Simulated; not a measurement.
# Se2ZrCs, r2SCAN: a self-consistent calculation at fixed positions

Program: an electronic-structure code (development build), plane waves with its own PAW datasets. The cell is a known structure type with other elements put in, then strained and with its atoms displaced. It was generated, and needn't be a real material.

## Input

Lengths are in Å, energies in eV and positions fractional. Keys for the starting density, mixing and convergence are left out.

```yaml
crystal:
  lattice:
    - [2.053402, 3.521857, 0.105726]
    - [-2.235558, 3.627024, 0.117154]
    - [-2.195379, 1.475339, 7.520537]
  atoms:
    - { symbol: Se, position: [0.303111, 0.474819, 0.730387] }
    - { symbol: Se, position: [0.778887, 0.465578, 0.318841] }
    - { symbol: Zr, position: [0.511306, 0.967033, 0.511742] }
    - { symbol: Cs, position: [0.997785, 0.959171, 0.008226] }
kpoints:
  mp_grid: { grid: [5, 5, 3], shift: [0.0, 0.0, 0.5] }
magnetization:
  spin_polarized: false
scf:
  occupations: { method: gaussian, width: 0.0164 }
  lower_state_search: "off"
hamiltonian:
  pseudopotentials: { kind: paw }
  xc: r2scan
basis:
  ecutwfc: 500
```

## Result

- Free energy: -20842.2988 eV per cell, -5210.5747 eV per atom (its zero depends on the PAW datasets)
- Energy extrapolated to zero smearing: -20842.2986 eV per cell
- Valence electrons: 53
- k-points at the start of the run: 38
- Spin: not polarised

Electrons near each atom are the smooth valence density's integral over a sphere (radii in Å: Se 1.40, Zr 1.40, Cs 1.40). The spheres may overlap, only waves up to 11 Å⁻¹ are summed, and the values aren't ionic charges.

| Atom | Electrons |
|---|---|
| Se 1 | 15.14 |
| Se 2 | 15.15 |
| Zr 3 | 9.74 |
| Cs 4 | 6.77 |

Long-wave Fourier components of the smooth valence density, as its integral over the cell times exp(-iG·r), in electrons:

| h k l | d, Å | Re | Im |
|---|---|---|---|
| 0 0 1 | 7.467 | -11.2 | 1.67 |
| 0 0 2 | 3.733 | -8.72 | 4.90 |
| 0 1 1 | 3.726 | 3.17 | 0.11 |
| 1 0 0 | 3.565 | -4.65 | 1.00 |
| 0 1 0 | 3.524 | -13.1 | -2.05 |
| 1 1 0 | 3.488 | -0.43 | -0.07 |
| 1 1 1 | 3.460 | -12.4 | 6.51 |
| 1 0 -1 | 3.395 | -11.6 | 2.54 |
| 0 1 2 | 3.172 | 29.0 | -1.51 |
| 1 0 1 | 3.065 | 28.9 | -9.69 |
| 1 1 -1 | 2.927 | 28.0 | 3.76 |
| 1 1 2 | 2.878 | 5.70 | -2.96 |
| 0 1 -1 | 2.830 | 3.28 | 1.42 |
| 1 0 -2 | 2.765 | 9.34 | 0.50 |

This state isn't known to be the ground state.
